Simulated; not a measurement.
# As4Nd2Ni4, PBE: a self-consistent calculation at fixed positions

Program: an electronic-structure code (development build), plane waves with its own PAW datasets. The cell is strained, with displaced atoms. It was generated, and needn't be a real material.

## Input

Lengths are in Å, energies in eV and positions fractional. Keys for the starting density, mixing and convergence are left out.

```yaml
crystal:
  lattice:
    - [4.1634, -0.008609, 1.3e-05]
    - [-0.008609, 4.152742, 0.012709]
    - [3.1e-05, 0.030964, 10.124716]
  atoms:
    - { symbol: As, position: [0.762473, 0.29394, 0.483627] }
    - { symbol: As, position: [0.275732, 0.770753, 0.486855] }
    - { symbol: As, position: [0.189515, 0.197546, 0.863742] }
    - { symbol: As, position: [0.720877, 0.760716, 0.171127] }
    - { symbol: Nd, position: [0.257436, 0.27156, 0.263345] }
    - { symbol: Nd, position: [0.687479, 0.748156, 0.729405] }
    - { symbol: Ni, position: [0.672537, 0.238336, 0.023502] }
    - { symbol: Ni, position: [0.206962, 0.726273, 0.990317] }
    - { symbol: Ni, position: [0.229119, 0.191851, 0.644009] }
    - { symbol: Ni, position: [0.754731, 0.800106, 0.389891] }
kpoints:
  mp_grid: { grid: [4, 4, 2], shift: [0.5, 0.5, 0.5] }
magnetization:
  spin_polarized: false
scf:
  occupations: { method: fermi_dirac }
  lower_state_search: "off"
hamiltonian:
  pseudopotentials: { kind: paw }
  xc: pbe
basis:
  ecutwfc: 420
```

## Result

- Free energy: -57448.6912 eV per cell, -5744.8691 eV per atom (its zero depends on the PAW datasets)
- Energy extrapolated to zero smearing: -57448.0663 eV per cell
- Valence electrons: 160
- k-points at the start of the run: 16
- Spin: not polarised

Electrons near each atom are the smooth valence density's integral over a sphere (radii in Å: As 1.40, Nd 1.40, Ni 1.38). The spheres may overlap, only waves up to 11 Å⁻¹ are summed, and the values aren't ionic charges.

| Atom | Electrons |
|---|---|
| As 1 | 14.33 |
| As 2 | 14.37 |
| As 3 | 14.30 |
| As 4 | 14.27 |
| Nd 5 | 11.60 |
| Nd 6 | 11.51 |
| Ni 7 | 17.42 |
| Ni 8 | 17.45 |
| Ni 9 | 17.86 |
| Ni 10 | 18.40 |

Long-wave Fourier components of the smooth valence density, as its integral over the cell times exp(-iG·r), in electrons:

| h k l | d, Å | Re | Im |
|---|---|---|---|
| 0 0 1 | 10.125 | -4.60 | -3.43 |
| 0 0 2 | 5.062 | 26.8 | 3.17 |
| 1 0 0 | 4.163 | -3.30 | -1.06 |
| 0 1 0 | 4.153 | 10.8 | 1.17 |
| 1 0 1 | 3.851 | 25.0 | -0.82 |
| 1 0 -1 | 3.850 | -27.6 | -10.6 |
| 0 1 1 | 3.850 | 15.0 | -0.36 |
| 0 1 -1 | 3.834 | -22.0 | -9.10 |
| 0 0 3 | 3.375 | 11.3 | -8.96 |
| 0 1 2 | 3.220 | -12.5 | 3.26 |
| 1 0 2 | 3.216 | -1.67 | 7.84 |
| 1 0 -2 | 3.216 | 1.04 | -6.24 |
| 0 1 -2 | 3.201 | 6.98 | 1.02 |
| 1 -1 0 | 2.946 | 12.4 | -2.15 |

This state isn't known to be the ground state.
